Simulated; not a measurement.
# Pb2Li2, r2SCAN: a self-consistent calculation at fixed positions

Program: an electronic-structure code (development build), plane waves with its own PAW datasets. The cell is strained, with displaced atoms. It was generated, and needn't be a real material.

## Input

Lengths are in Å, energies in eV and positions fractional. Keys for the starting density, mixing and convergence are left out.

```yaml
crystal:
  lattice:
    - [3.596306, 0.055369, -3.396206]
    - [-0.012468, 3.450749, -0.067838]
    - [3.511062, -0.080306, 3.310962]
  atoms:
    - { symbol: Pb, position: [0.942754, 0.990412, 0.127007] }
    - { symbol: Pb, position: [0.54471, 0.020282, 0.489492] }
    - { symbol: Li, position: [0.978365, 0.448735, 0.526503] }
    - { symbol: Li, position: [0.545224, 0.539421, 0.957785] }
kpoints:
  mp_grid: { grid: [4, 5, 4], shift: [0.5, 0.5, 0.0] }
magnetization:
  spin_polarized: false
scf:
  occupations: { method: fermi_dirac }
  lower_state_search: "off"
hamiltonian:
  pseudopotentials: { kind: paw }
  xc: r2scan
basis:
  ecutwfc: 500
```

## Result

- Free energy: -24251.5158 eV per cell, -6062.8790 eV per atom (its zero depends on the PAW datasets)
- Energy extrapolated to zero smearing: -24251.4923 eV per cell
- Valence electrons: 34
- k-points at the start of the run: 40
- Spin: not polarised

Electrons near each atom are the smooth valence density's integral over a sphere (radii in Å: Pb 1.40, Li 1.40). The spheres may overlap, only waves up to 11 Å⁻¹ are summed, and the values aren't ionic charges.

| Atom | Electrons |
|---|---|
| Pb 1 | 12.29 |
| Pb 2 | 12.27 |
| Li 3 | 2.88 |
| Li 4 | 2.73 |

Long-wave Fourier components of the smooth valence density, as its integral over the cell times exp(-iG·r), in electrons:

| h k l | d, Å | Re | Im |
|---|---|---|---|
| 1 0 0 | 4.937 | -0.18 | 7.80 |
| 0 0 1 | 4.816 | -3.25 | -7.34 |
| 1 0 1 | 3.553 | 12.5 | -5.54 |
| 0 1 0 | 3.449 | 13.3 | -0.72 |
| 1 0 -1 | 3.351 | 7.78 | 5.32 |
| 1 1 0 | 2.860 | -0.09 | 3.96 |
| 0 1 -1 | 2.850 | -2.28 | 8.41 |
| 1 -1 0 | 2.796 | -0.19 | 3.32 |
| 0 1 1 | 2.760 | -1.78 | -3.86 |
| 1 -1 1 | 2.484 | 14.3 | -3.55 |
| 2 0 0 | 2.469 | 12.4 | 0.29 |
| 1 1 1 | 2.465 | 14.1 | -4.08 |
| 1 1 -1 | 2.453 | 9.66 | 2.59 |
| 0 0 2 | 2.408 | 8.41 | -4.60 |

This state isn't known to be the ground state.
